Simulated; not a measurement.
# Bi2Cd2I2Se4, a composed functional: a self-consistent calculation at fixed positions

Program: an electronic-structure code (development build), plane waves with its own PAW datasets. The cell is strained, with displaced atoms. It was generated, and needn't be a real material.

## Input

Lengths are in Å, energies in eV and positions fractional. Keys for the starting density, mixing and convergence are left out.

```yaml
crystal:
  lattice:
    - [0.060876, 4.11553, -0.093424]
    - [6.938299, -1.958587, 0.039713]
    - [0.170186, 0.22941, -9.990919]
  atoms:
    - { symbol: Bi, position: [0.21536, 0.552528, 0.304081] }
    - { symbol: Bi, position: [0.726456, 0.427816, 0.692625] }
    - { symbol: Cd, position: [0.996924, 0.980172, 0.509458] }
    - { symbol: Cd, position: [0.007379, 0.010724, 0.002785] }
    - { symbol: I, position: [0.38124, 0.722399, 0.934662] }
    - { symbol: I, position: [0.643145, 0.257065, 0.087287] }
    - { symbol: Se, position: [0.928316, 0.873365, 0.249428] }
    - { symbol: Se, position: [0.052312, 0.132246, 0.74146] }
    - { symbol: Se, position: [0.326994, 0.719064, 0.572617] }
    - { symbol: Se, position: [0.633365, 0.268568, 0.441478] }
kpoints:
  mp_grid: { grid: [5, 3, 2], shift: [0.5, 0.0, 0.5] }
magnetization:
  spin_polarized: false
scf:
  occupations: { method: gaussian, width: 0.0258 }
  lower_state_search: "off"
hamiltonian:
  pseudopotentials: { kind: paw }
  xc: { exchange: r2scan, correlation: pbe }
basis:
  ecutwfc: 500
```

## Result

- Free energy: -78325.1437 eV per cell, -7832.5144 eV per atom (its zero depends on the PAW datasets)
- Energy extrapolated to zero smearing: -78325.1437 eV per cell
- Valence electrons: 168
- k-points at the start of the run: 15
- Spin: not polarised

Electrons near each atom are the smooth valence density's integral over a sphere (radii in Å: Bi 1.40, Cd 1.40, I 1.40, Se 1.40). The spheres may overlap, only waves up to 11 Å⁻¹ are summed, and the values aren't ionic charges.

| Atom | Electrons |
|---|---|
| Bi 1 | 12.49 |
| Bi 2 | 12.56 |
| Cd 3 | 18.66 |
| Cd 4 | 18.70 |
| I 5 | 15.12 |
| I 6 | 15.17 |
| Se 7 | 15.01 |
| Se 8 | 15.09 |
| Se 9 | 15.01 |
| Se 10 | 15.00 |

Long-wave Fourier components of the smooth valence density, as its integral over the cell times exp(-iG·r), in electrons:

| h k l | d, Å | Re | Im |
|---|---|---|---|
| 0 0 1 | 9.983 | -9.91 | -0.04 |
| 0 1 0 | 6.965 | 25.0 | -1.11 |
| 0 1 1 | 5.759 | 13.2 | -1.12 |
| 0 1 -1 | 5.667 | 3.69 | -0.42 |
| 0 0 2 | 4.992 | 23.3 | -8.33 |
| 0 1 2 | 4.090 | 16.0 | -0.68 |
| 0 1 -2 | 4.025 | 30.7 | 6.35 |
| 1 0 0 | 3.974 | 24.0 | 0.62 |
| 1 -1 0 | 3.913 | 11.7 | 0.23 |
| 1 0 1 | 3.755 | 5.63 | -0.41 |
| 1 -1 1 | 3.692 | -3.94 | 8.83 |
| 1 0 -1 | 3.631 | -10.2 | 2.00 |
| 1 -1 -1 | 3.597 | 13.4 | 3.62 |
| 0 2 0 | 3.483 | -4.70 | -1.33 |

This state isn't known to be the ground state.
